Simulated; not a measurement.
# F14I2, a composed functional: a self-consistent calculation at fixed positions

Program: an electronic-structure code (development build), plane waves with its own PAW datasets. The cell is a slab in vacuum. It was generated, and needn't be a real material.

## Input

Lengths are in Å, energies in eV and positions fractional. Keys for the starting density, mixing and convergence are left out.

```yaml
crystal:
  lattice:
    - [6.187566, 0.0, 0.0]
    - [0.04206, -8.767761, 0.0]
    - [0.0, 0.0, 20.81506432]
  atoms:
    - { symbol: F, position: [0.301759, 0.947648, 0.45382982] }
    - { symbol: F, position: [0.789077, 0.076312, 0.59164191] }
    - { symbol: F, position: [0.80818, 0.564489, 0.44879003] }
    - { symbol: F, position: [0.277637, 0.424583, 0.58797819] }
    - { symbol: I, position: [0.058831, 0.981316, 0.4083581] }
    - { symbol: I, position: [0.54456, 0.488564, 0.41232633] }
    - { symbol: F, position: [0.074193, 0.160169, 0.46485995] }
    - { symbol: F, position: [0.571685, 0.83598, 0.56870034] }
    - { symbol: F, position: [0.582063, 0.340831, 0.46171521] }
    - { symbol: F, position: [0.085846, 0.659591, 0.57528225] }
    - { symbol: F, position: [0.347809, 0.001225, 0.41219189] }
    - { symbol: F, position: [0.848345, 0.49988, 0.40920243] }
    - { symbol: F, position: [0.144436, 0.902512, 0.47956051] }
    - { symbol: F, position: [0.649617, 0.123584, 0.56013801] }
    - { symbol: F, position: [0.629967, 0.618823, 0.48409343] }
    - { symbol: F, position: [0.133453, 0.388531, 0.56264143] }
kpoints:
  mp_grid: { grid: [3, 2, 1], shift: [0.5, 0.5, 0.0] }
magnetization:
  spin_polarized: false
scf:
  occupations: { method: gaussian, width: 0.0719 }
  lower_state_search: "off"
hamiltonian:
  pseudopotentials: { kind: paw }
  xc: { exchange: rpw86, correlation: lyp }
efield:
  axis: 3
  dipole_correction: true
basis:
  ecutwfc: 420
```

## Result

- Free energy: -26448.9736 eV per cell, -1653.0609 eV per atom (its zero depends on the PAW datasets)
- Energy extrapolated to zero smearing: -26448.9297 eV per cell
- Valence electrons: 132
- k-points at the start of the run: 3
- Spin: not polarised

Electrons near each atom are the smooth valence density's integral over a sphere (radii in Å: F 0.96, I 1.40). The spheres may overlap, only waves up to 11 Å⁻¹ are summed, and the values aren't ionic charges.

| Atom | Electrons |
|---|---|
| F 1 | 9.27 |
| F 2 | 7.30 |
| F 3 | 8.57 |
| F 4 | 7.68 |
| I 5 | 16.74 |
| I 6 | 16.43 |
| F 7 | 6.69 |
| F 8 | 6.40 |
| F 9 | 6.88 |
| F 10 | 6.41 |
| F 11 | 8.36 |
| F 12 | 8.29 |
| F 13 | 7.67 |
| F 14 | 7.32 |
| F 15 | 6.94 |
| F 16 | 7.69 |

Long-wave Fourier components of the smooth valence density, as its integral over the cell times exp(-iG·r), in electrons:

| h k l | d, Å | Re | Im |
|---|---|---|---|
| 0 0 1 | 20.815 | -118 | -15.1 |
| 0 0 2 | 10.408 | 80.4 | 25.1 |
| 0 1 0 | 8.768 | 0.12 | -0.89 |
| 0 1 1 | 8.080 | 1.48 | 0.08 |
| 0 1 -1 | 8.080 | -1.66 | 1.05 |
| 0 0 3 | 6.938 | -32.1 | -27.4 |
| 0 1 2 | 6.705 | -2.42 | 1.04 |
| 0 1 -2 | 6.705 | 2.59 | -0.48 |
| 1 0 0 | 6.188 | 0.42 | -1.50 |
| 1 0 1 | 5.931 | -0.42 | 1.51 |
| 1 0 -1 | 5.931 | 0.44 | 1.07 |
| 0 1 3 | 5.441 | 2.15 | -2.09 |
| 0 1 -3 | 5.441 | -2.75 | -0.63 |
| 1 0 2 | 5.319 | -0.42 | -1.22 |

This state isn't known to be the ground state.
